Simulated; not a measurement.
# Ag2Ge2Ca, PBE: a self-consistent calculation at fixed positions

Program: an electronic-structure code (development build), plane waves with its own PAW datasets. The cell matches entry 7209366 of the Crystallography Open Database, at 1.038 times its volume per atom.

## Input

Lengths are in Å, energies in eV and positions fractional. Keys for the starting density, mixing and convergence are left out.

```yaml
crystal:
  lattice:
    - [0.0, 4.383696, 0.0]
    - [4.383696, 0.0, 0.0]
    - [2.191848, 2.191848, -5.532771]
  atoms:
    - { symbol: Ag, position: [0.75, 0.25, 0.5] }
    - { symbol: Ag, position: [0.25, 0.75, 0.5] }
    - { symbol: Ge, position: [0.389, 0.389, 0.222] }
    - { symbol: Ge, position: [0.611, 0.611, 0.778] }
    - { symbol: Ca, position: [0.0, 0.0, 0.0] }
kpoints:
  mp_grid: { grid: [5, 5, 3], shift: [0.0, 0.0, 0.0] }
magnetization:
  spin_polarized: false
scf:
  occupations: { method: methfessel_paxton, width: 0.1229 }
  lower_state_search: "off"
hamiltonian:
  pseudopotentials: { kind: paw }
  xc: pbe
basis:
  ecutwfc: 420
```

## Result

- Free energy: -25589.4421 eV per cell, -5117.8884 eV per atom (its zero depends on the PAW datasets)
- Energy extrapolated to zero smearing: -25589.4417 eV per cell
- Valence electrons: 76
- k-points at the start of the run: 24
- Spin: not polarised

Electrons near each atom are the smooth valence density's integral over a sphere (radii in Å: Ag 1.40, Ge 1.40, Ca 1.40). The spheres may overlap, only waves up to 11 Å⁻¹ are summed, and the values aren't ionic charges.

| Atom | Electrons |
|---|---|
| Ag 1 | 18.10 |
| Ag 2 | 18.10 |
| Ge 3 | 13.01 |
| Ge 4 | 13.01 |
| Ca 5 | 8.33 |

Long-wave Fourier components of the smooth valence density, as its integral over the cell times exp(-iG·r), in electrons:

| h k l | d, Å | Re | Im |
|---|---|---|---|
| 0 0 1 | 5.533 | -21.0 | 0.00 |
| 0 1 0 | 4.075 | -10.3 | 0.00 |
| 0 1 1 | 4.075 | -10.3 | 0.00 |
| 1 0 0 | 4.075 | -10.3 | 0.00 |
| 1 0 1 | 4.075 | -10.3 | 0.00 |
| 1 1 1 | 3.100 | -0.47 | 0.00 |
| 1 -1 0 | 3.100 | -0.49 | 0.00 |
| 0 1 2 | 2.822 | 14.5 | 0.00 |
| 0 1 -1 | 2.822 | 14.5 | 0.00 |
| 1 0 2 | 2.822 | 14.5 | 0.00 |
| 1 0 -1 | 2.822 | 14.5 | 0.00 |
| 0 0 2 | 2.766 | 11.6 | 0.00 |
| 1 1 0 | 2.704 | 31.5 | 0.00 |
| 1 1 2 | 2.704 | 31.5 | 0.00 |

This state isn't known to be the ground state.
